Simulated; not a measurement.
# Ni4HoCd, PBE: a self-consistent calculation at fixed positions

Program: an electronic-structure code (development build), plane waves with its own PAW datasets. The cell is a known structure type with other elements put in, at an estimated volume. It was generated, and needn't be a real material.

## Input

Lengths are in Å, energies in eV and positions fractional. Keys for the starting density, mixing and convergence are left out.

```yaml
crystal:
  lattice:
    - [0.0, 3.41862, 3.41862]
    - [3.41862, 0.0, 3.41862]
    - [3.41862, 3.41862, 0.0]
  atoms:
    - { symbol: Ni, position: [0.62567, 0.62567, 0.62567] }
    - { symbol: Ni, position: [0.12299, 0.62567, 0.62567] }
    - { symbol: Ni, position: [0.62567, 0.62567, 0.12299] }
    - { symbol: Ni, position: [0.62567, 0.12299, 0.62567] }
    - { symbol: Ho, position: [0.25, 0.25, 0.25] }
    - { symbol: Cd, position: [0.0, 0.0, 0.0] }
kpoints:
  mp_grid: { grid: [5, 5, 5], shift: [0.0, 0.0, 0.0] }
magnetization:
  spin_polarized: false
scf:
  occupations: { method: fermi_dirac, width: 0.1047 }
  lower_state_search: "off"
hamiltonian:
  pseudopotentials: { kind: paw }
  xc: pbe
basis:
  ecutwfc: 420
```

## Result

- Free energy: -42931.8194 eV per cell, -7155.3032 eV per atom (its zero depends on the PAW datasets)
- Energy extrapolated to zero smearing: -42931.3750 eV per cell
- Valence electrons: 113
- k-points at the start of the run: 10
- Spin: not polarised

Electrons near each atom are the smooth valence density's integral over a sphere (radii in Å: Ni 1.38, Ho 1.40, Cd 1.40). The spheres may overlap, only waves up to 11 Å⁻¹ are summed, and the values aren't ionic charges.

| Atom | Electrons |
|---|---|
| Ni 1 | 17.98 |
| Ni 2 | 17.98 |
| Ni 3 | 17.98 |
| Ni 4 | 17.98 |
| Ho 5 | 19.27 |
| Cd 6 | 19.03 |

Long-wave Fourier components of the smooth valence density, as its integral over the cell times exp(-iG·r), in electrons:

| h k l | d, Å | Re | Im |
|---|---|---|---|
| 0 0 1 | 3.947 | -5.56 | 5.81 |
| 0 1 0 | 3.947 | -5.56 | 5.81 |
| 1 0 0 | 3.947 | -5.56 | 5.81 |
| 1 1 1 | 3.947 | -5.56 | -5.81 |
| 0 1 1 | 3.419 | -0.66 | 0.00 |
| 1 0 1 | 3.419 | -0.66 | 0.00 |
| 1 1 0 | 3.419 | -0.66 | 0.00 |
| 0 1 -1 | 2.417 | 22.7 | 0.00 |
| 1 0 -1 | 2.417 | 22.7 | 0.00 |
| 1 1 2 | 2.417 | 22.7 | 0.00 |
| 1 2 1 | 2.417 | 22.7 | 0.00 |
| 1 -1 0 | 2.417 | 22.7 | 0.00 |
| 2 1 1 | 2.417 | 22.7 | 0.00 |
| 0 1 2 | 2.062 | 24.8 | 24.8 |

This state isn't known to be the ground state.
